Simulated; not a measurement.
# CrEuO3, r2SCAN0: a self-consistent calculation at fixed positions

Program: an electronic-structure code (development build), plane waves with its own PAW datasets. The cell is a known structure type with other elements put in, at an estimated volume. It was generated, and needn't be a real material.

## Input

Lengths are in Å, energies in eV and positions fractional. Keys for the starting density, mixing and convergence are left out.

```yaml
crystal:
  lattice:
    - [3.985983, 0.0, 0.0]
    - [0.0, 3.985983, 0.0]
    - [0.0, 0.0, 3.985983]
  atoms:
    - { symbol: Cr, position: [0.5, 0.5, 0.5] }
    - { symbol: Eu, position: [0.0, 0.0, 0.0] }
    - { symbol: O, position: [0.5, 0.5, 0.0] }
    - { symbol: O, position: [0.0, 0.5, 0.5] }
    - { symbol: O, position: [0.5, 0.0, 0.5] }
kpoints:
  mp_grid: { grid: [3, 3, 3], shift: [0, 0, 0] }
magnetization:
  spin_polarized: false
scf:
  occupations: { method: gaussian, width: 0.0841 }
hamiltonian:
  pseudopotentials: { kind: paw }
  xc: r2scan0
basis:
  ecutwfc: 500
```

## Result

The hybrid ran on the mesh above. Its free energy and density were then corrected to a 5×5×5 mesh, by adding the change that an r2SCAN run showed between the two meshes.

- Free energy: -13858.4136 eV per cell, -2771.6827 eV per atom (its zero depends on the PAW datasets)
- Valence electrons: 49
- Spin: not polarised

Electrons near each atom are the smooth valence density's integral over a sphere (radii in Å: Cr 1.40, Eu 1.40, O 0.95). The spheres may overlap, only waves up to 11 Å⁻¹ are summed, and the values aren't ionic charges.

| Atom | Electrons |
|---|---|
| Cr 1 | 14.02 |
| Eu 2 | 14.25 |
| O 3 | 5.72 |
| O 4 | 5.71 |
| O 5 | 5.72 |

Long-wave Fourier components of the smooth valence density, as the integral over the cell of the density times exp(-iG·r), in electrons:

| h k l | d, Å | Re | Im |
|---|---|---|---|
| 0 0 1 | 3.986 | -4.38 | 0.00 |
| 0 1 0 | 3.986 | -4.35 | 0.00 |
| 1 0 0 | 3.986 | -4.41 | 0.00 |
| 0 1 1 | 2.818 | 13.4 | 0.00 |
| 0 1 -1 | 2.818 | 13.4 | 0.00 |
| 1 0 1 | 2.818 | 13.3 | 0.00 |
| 1 0 -1 | 2.818 | 13.5 | 0.00 |
| 1 1 0 | 2.818 | 13.4 | 0.00 |
| 1 -1 0 | 2.818 | 13.4 | 0.00 |
| 1 1 1 | 2.301 | 10.5 | 0.00 |
| 1 1 -1 | 2.301 | 10.4 | 0.00 |
| 1 -1 1 | 2.301 | 10.5 | 0.00 |
| 1 -1 -1 | 2.301 | 10.4 | 0.00 |
| 0 0 2 | 1.993 | 21.3 | 0.00 |

A later search on this cell and these settings reached a lower state, so the state above isn't the ground state. Spin polarisation was switched off, and a magnetic state may lie much lower.
